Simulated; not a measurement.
# Ce7N2Tl3, PBE: a self-consistent calculation at fixed positions

Program: an electronic-structure code (development build), plane waves with its own PAW datasets. The cell is a known structure type with other elements put in, then strained and with its atoms displaced. It was generated, and needn't be a real material.

## Input

Lengths are in Å, energies in eV and positions fractional. Keys for the starting density, mixing and convergence are left out.

```yaml
crystal:
  lattice:
    - [4.973929, -0.08891, 0.009962]
    - [2.711602, -12.625156, 0.340268]
    - [-0.009921, 0.132163, -5.063341]
  atoms:
    - { symbol: Ce, position: [0.010445, 0.996076, 0.003968] }
    - { symbol: "N", position: [0.091236, 0.794431, 0.982833] }
    - { symbol: "N", position: [0.870133, 0.214124, 0.988033] }
    - { symbol: Ce, position: [0.396525, 0.198781, 0.007187] }
    - { symbol: Ce, position: [0.596304, 0.8027, 0.017315] }
    - { symbol: Ce, position: [0.211567, 0.59615, 0.996396] }
    - { symbol: Ce, position: [0.782888, 0.402435, 0.015686] }
    - { symbol: Tl, position: [0.29206, 0.416951, 0.494492] }
    - { symbol: Tl, position: [0.696713, 0.580017, 0.481461] }
    - { symbol: Tl, position: [0.507712, 0.001961, 0.508065] }
    - { symbol: Ce, position: [0.082473, 0.80129, 0.487279] }
    - { symbol: Ce, position: [0.898799, 0.196733, 0.48229] }
kpoints:
  mp_grid: { grid: [4, 2, 4], shift: [0.0, 0.0, 0.0] }
magnetization:
  spin_polarized: false
scf:
  occupations: { method: fermi_dirac }
  lower_state_search: "off"
hamiltonian:
  pseudopotentials: { kind: paw }
  xc: pbe
basis:
  ecutwfc: 420
```

## Result

- Free energy: -81136.9530 eV per cell, -6761.4127 eV per atom (its zero depends on the PAW datasets)
- Energy extrapolated to zero smearing: -81136.2363 eV per cell
- Valence electrons: 133
- k-points at the start of the run: 20
- Spin: not polarised

Electrons near each atom are the smooth valence density's integral over a sphere (radii in Å: Ce 1.40, N 1.02, Tl 1.40). The spheres may overlap, only waves up to 11 Å⁻¹ are summed, and the values aren't ionic charges.

| Atom | Electrons |
|---|---|
| Ce 1 | 9.39 |
| N 2 | 4.79 |
| N 3 | 4.79 |
| Ce 4 | 9.41 |
| Ce 5 | 9.41 |
| Ce 6 | 9.38 |
| Ce 7 | 9.41 |
| Tl 8 | 11.35 |
| Tl 9 | 11.36 |
| Tl 10 | 11.38 |
| Ce 11 | 9.40 |
| Ce 12 | 9.39 |

Long-wave Fourier components of the smooth valence density, as its integral over the cell times exp(-iG·r), in electrons:

| h k l | d, Å | Re | Im |
|---|---|---|---|
| 0 1 0 | 12.562 | 0.48 | -0.22 |
| 0 2 0 | 6.281 | 0.64 | 0.86 |
| 0 0 1 | 5.058 | 3.08 | -3.96 |
| 1 1 0 | 4.910 | 6.44 | 1.49 |
| 1 0 0 | 4.844 | 2.72 | 1.13 |
| 0 1 -1 | 4.780 | 4.44 | -1.13 |
| 0 1 1 | 4.609 | 4.32 | 1.69 |
| 1 2 0 | 4.343 | -5.52 | 0.45 |
| 1 -1 0 | 4.210 | -2.00 | -0.71 |
| 0 3 0 | 4.187 | -10.0 | 0.62 |
| 0 2 -1 | 4.045 | -14.4 | 0.31 |
| 0 2 1 | 3.842 | -13.7 | 1.46 |
| 1 3 0 | 3.599 | -13.8 | -1.01 |
| 1 1 -1 | 3.546 | 11.2 | -0.56 |

This state isn't known to be the ground state.
